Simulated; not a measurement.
# Fe2C2O6, r2SCAN: a self-consistent calculation at fixed positions

Program: an electronic-structure code (development build), plane waves with its own PAW datasets. The cell is strained, with displaced atoms. It was generated, and needn't be a real material.

## Input

Lengths are in Å, energies in eV and positions fractional. Keys for the starting density, mixing and convergence are left out.

```yaml
crystal:
  lattice:
    - [4.480647, -0.024549, -0.082911]
    - [-2.261584, 3.886501, 0.013358]
    - [-2.328081, 1.272113, 4.386152]
  atoms:
    - { symbol: Fe, position: [0.990792, 0.001728, 0.996316] }
    - { symbol: Fe, position: [0.495436, 0.497827, 0.492274] }
    - { symbol: C, position: [0.251376, 0.74358, 0.753022] }
    - { symbol: C, position: [0.765752, 0.253097, 0.247497] }
    - { symbol: O, position: [0.526049, 0.74899, 0.75023] }
    - { symbol: O, position: [0.252413, 0.040065, 0.728279] }
    - { symbol: O, position: [0.965986, 0.470754, 0.756996] }
    - { symbol: O, position: [0.462273, 0.254775, 0.255434] }
    - { symbol: O, position: [0.753875, 0.950948, 0.248109] }
    - { symbol: O, position: [0.02999, 0.528839, 0.241432] }
kpoints:
  mp_grid: { grid: [5, 5, 4], shift: [0.0, 0.5, 0.0] }
magnetization:
  spin_polarized: false
scf:
  occupations: { method: fermi_dirac, width: 0.0107 }
  lower_state_search: "off"
hamiltonian:
  pseudopotentials: { kind: paw }
  xc: r2scan
basis:
  ecutwfc: 500
```

## Result

- Free energy: -12882.0246 eV per cell, -1288.2025 eV per atom (its zero depends on the PAW datasets)
- Energy extrapolated to zero smearing: -12882.0246 eV per cell
- Valence electrons: 76
- k-points at the start of the run: 51
- Spin: not polarised

Electrons near each atom are the smooth valence density's integral over a sphere (radii in Å: Fe 1.40, C 1.06, O 0.95). The spheres may overlap, only waves up to 11 Å⁻¹ are summed, and the values aren't ionic charges.

| Atom | Electrons |
|---|---|
| Fe 1 | 16.64 |
| Fe 2 | 16.89 |
| C 3 | 6.44 |
| C 4 | 5.83 |
| O 5 | 6.17 |
| O 6 | 6.08 |
| O 7 | 6.15 |
| O 8 | 5.97 |
| O 9 | 6.02 |
| O 10 | 6.20 |

Long-wave Fourier components of the smooth valence density, as its integral over the cell times exp(-iG·r), in electrons:

| h k l | d, Å | Re | Im |
|---|---|---|---|
| 0 0 1 | 4.351 | -0.20 | -0.35 |
| 1 -1 -1 | 3.759 | -0.81 | 2.86 |
| 0 1 0 | 3.729 | -0.50 | -0.07 |
| 1 0 0 | 3.661 | 0.20 | 0.11 |
| 1 0 -1 | 3.380 | 14.7 | 1.42 |
| 0 1 1 | 3.310 | 13.4 | 1.35 |
| 1 -1 0 | 3.309 | 14.9 | 1.13 |
| 1 -1 -2 | 2.533 | 28.4 | -0.72 |
| 0 1 -1 | 2.514 | 27.1 | -0.51 |
| 1 0 1 | 2.445 | 28.1 | 1.77 |
| 1 -2 -1 | 2.248 | 12.8 | 0.67 |
| 2 -1 -1 | 2.239 | 11.6 | 0.16 |
| 1 1 0 | 2.226 | 11.7 | 0.52 |
| 1 0 -2 | 2.203 | 0.70 | 1.13 |

This state isn't known to be the ground state.
